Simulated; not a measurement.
# F8Be6Sr2, a composed functional: a self-consistent calculation at fixed positions

Program: an electronic-structure code (development build), plane waves with its own PAW datasets. The cell is a known structure type with other elements put in, then strained and with its atoms displaced. It was generated, and needn't be a real material.

## Input

Lengths are in Å, energies in eV and positions fractional. Keys for the starting density, mixing and convergence are left out.

```yaml
crystal:
  lattice:
    - [4.849951, -0.002136, -0.003265]
    - [-2.426825, 4.210189, 0.018206]
    - [-0.006344, 0.037184, 9.359994]
  atoms:
    - { symbol: F, position: [0.652781, 0.32615, 0.263839] }
    - { symbol: F, position: [0.345427, 0.684965, 0.75111] }
    - { symbol: Be, position: [0.010533, 0.009773, 0.001866] }
    - { symbol: Be, position: [0.985439, 0.989538, 0.501503] }
    - { symbol: F, position: [0.694911, 0.001983, 0.004253] }
    - { symbol: F, position: [0.349617, 0.338769, 0.500564] }
    - { symbol: F, position: [0.016092, 0.667717, 0.004111] }
    - { symbol: F, position: [0.669391, 0.009194, 0.488493] }
    - { symbol: F, position: [0.351388, 0.333778, 0.990123] }
    - { symbol: F, position: [0.020431, 0.654462, 0.503715] }
    - { symbol: Sr, position: [0.318896, 0.648533, 0.250197] }
    - { symbol: Sr, position: [0.643769, 0.317563, 0.762023] }
    - { symbol: Be, position: [0.315064, 0.660001, 0.582289] }
    - { symbol: Be, position: [0.323612, 0.676673, 0.941612] }
    - { symbol: Be, position: [0.637375, 0.307171, 0.070424] }
    - { symbol: Be, position: [0.660542, 0.313379, 0.424462] }
kpoints:
  mp_grid: { grid: [4, 4, 2], shift: [0.0, 0.0, 0.0] }
magnetization:
  spin_polarized: false
scf:
  occupations: { method: fermi_dirac, width: 0.019 }
  lower_state_search: "off"
hamiltonian:
  pseudopotentials: { kind: paw }
  xc: { exchange: r2scan, correlation: pbe }
basis:
  ecutwfc: 500
```

## Result

- Free energy: -14145.8130 eV per cell, -884.1133 eV per atom (its zero depends on the PAW datasets)
- Energy extrapolated to zero smearing: -14145.8104 eV per cell
- Valence electrons: 88
- k-points at the start of the run: 20
- Spin: not polarised

Electrons near each atom are the smooth valence density's integral over a sphere (radii in Å: F 0.96, Be 1.31, Sr 1.40). The spheres may overlap, only waves up to 11 Å⁻¹ are summed, and the values aren't ionic charges.

| Atom | Electrons |
|---|---|
| F 1 | 6.84 |
| F 2 | 6.81 |
| Be 3 | 4.09 |
| Be 4 | 3.21 |
| F 5 | 6.86 |
| F 6 | 6.82 |
| F 7 | 6.85 |
| F 8 | 6.86 |
| F 9 | 6.87 |
| F 10 | 6.84 |
| Sr 11 | 8.11 |
| Sr 12 | 8.11 |
| Be 13 | 3.54 |
| Be 14 | 3.23 |
| Be 15 | 2.90 |
| Be 16 | 4.16 |

Long-wave Fourier components of the smooth valence density, as its integral over the cell times exp(-iG·r), in electrons:

| h k l | d, Å | Re | Im |
|---|---|---|---|
| 0 0 1 | 9.360 | 0.27 | -0.31 |
| 0 0 2 | 4.680 | 15.5 | 2.63 |
| 0 1 0 | 4.209 | -11.1 | -1.14 |
| 1 -1 0 | 4.204 | -12.4 | -0.20 |
| 1 0 0 | 4.201 | -13.0 | -1.22 |
| 0 1 1 | 3.850 | -0.66 | 1.04 |
| 1 -1 -1 | 3.842 | 1.94 | -0.49 |
| 1 0 1 | 3.837 | 2.36 | -0.77 |
| 1 0 -1 | 3.829 | -1.08 | 1.14 |
| 1 -1 1 | 3.828 | 0.90 | 0.23 |
| 0 1 -1 | 3.827 | 2.33 | -0.12 |
| 0 1 2 | 3.142 | 11.8 | -0.54 |
| 1 -1 -2 | 3.135 | 8.40 | 0.52 |
| 1 0 2 | 3.130 | 9.78 | -1.72 |

This state isn't known to be the ground state.
